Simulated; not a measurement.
# Hf2Ge4, r2SCAN: a self-consistent calculation at fixed positions

Program: an electronic-structure code (development build), plane waves with its own PAW datasets. The cell is disordered. It was generated, and needn't be a real material.

## Input

Lengths are in Å, energies in eV and positions fractional. Keys for the starting density, mixing and convergence are left out.

```yaml
crystal:
  lattice:
    - [5.689767, -0.970582, 0.155378]
    - [0.006248, 4.270449, -0.431398]
    - [-0.40823, 1.074807, 4.463441]
  atoms:
    - { symbol: Hf, position: [0.146557, 0.869046, 0.837459] }
    - { symbol: Hf, position: [0.505197, 0.476004, 0.698096] }
    - { symbol: Ge, position: [0.101002, 0.523901, 0.376913] }
    - { symbol: Ge, position: [0.882488, 0.266846, 0.993718] }
    - { symbol: Ge, position: [0.778444, 0.106469, 0.49469] }
    - { symbol: Ge, position: [0.730808, 0.681431, 0.197302] }
kpoints:
  mp_grid: { grid: [3, 4, 4], shift: [0.5, 0.5, 0.0] }
magnetization:
  spin_polarized: false
scf:
  occupations: { method: fermi_dirac, width: 0.0108 }
  lower_state_search: "off"
hamiltonian:
  pseudopotentials: { kind: paw }
  xc: r2scan
basis:
  ecutwfc: 500
```

## Result

- Free energy: -48674.1805 eV per cell, -8112.3634 eV per atom (its zero depends on the PAW datasets)
- Energy extrapolated to zero smearing: -48674.1794 eV per cell
- Valence electrons: 108
- k-points at the start of the run: 24
- Spin: not polarised

Electrons near each atom are the smooth valence density's integral over a sphere (radii in Å: Hf 1.40, Ge 1.40). The spheres may overlap, only waves up to 11 Å⁻¹ are summed, and the values aren't ionic charges.

| Atom | Electrons |
|---|---|
| Hf 1 | 24.05 |
| Hf 2 | 24.11 |
| Ge 3 | 13.48 |
| Ge 4 | 13.61 |
| Ge 5 | 13.47 |
| Ge 6 | 13.40 |

Long-wave Fourier components of the smooth valence density, as the integral over the cell of the density times exp(-iG·r), in electrons:

| h k l | d, Å | Re | Im |
|---|---|---|---|
| 1 0 0 | 5.673 | 10.8 | 8.04 |
| 0 0 1 | 4.553 | -0.29 | 19.5 |
| 0 1 0 | 4.200 | -14.6 | 5.74 |
| 1 0 -1 | 3.697 | -6.44 | 9.43 |
| 1 -1 0 | 3.662 | 3.42 | -4.41 |
| 1 0 1 | 3.420 | 29.1 | -15.9 |
| 0 1 1 | 3.290 | 10.2 | 10.3 |
| 1 1 0 | 3.147 | 33.5 | 0.80 |
| 1 -1 -1 | 3.099 | -18.9 | -25.4 |
| 0 1 -1 | 2.918 | 7.21 | 1.54 |
| 2 0 0 | 2.837 | -1.94 | -15.9 |
| 1 -1 1 | 2.658 | 16.1 | -3.23 |
| 1 1 1 | 2.646 | 3.89 | 19.4 |
| 2 -1 0 | 2.544 | -47.7 | 9.98 |

This state isn't known to be the ground state.
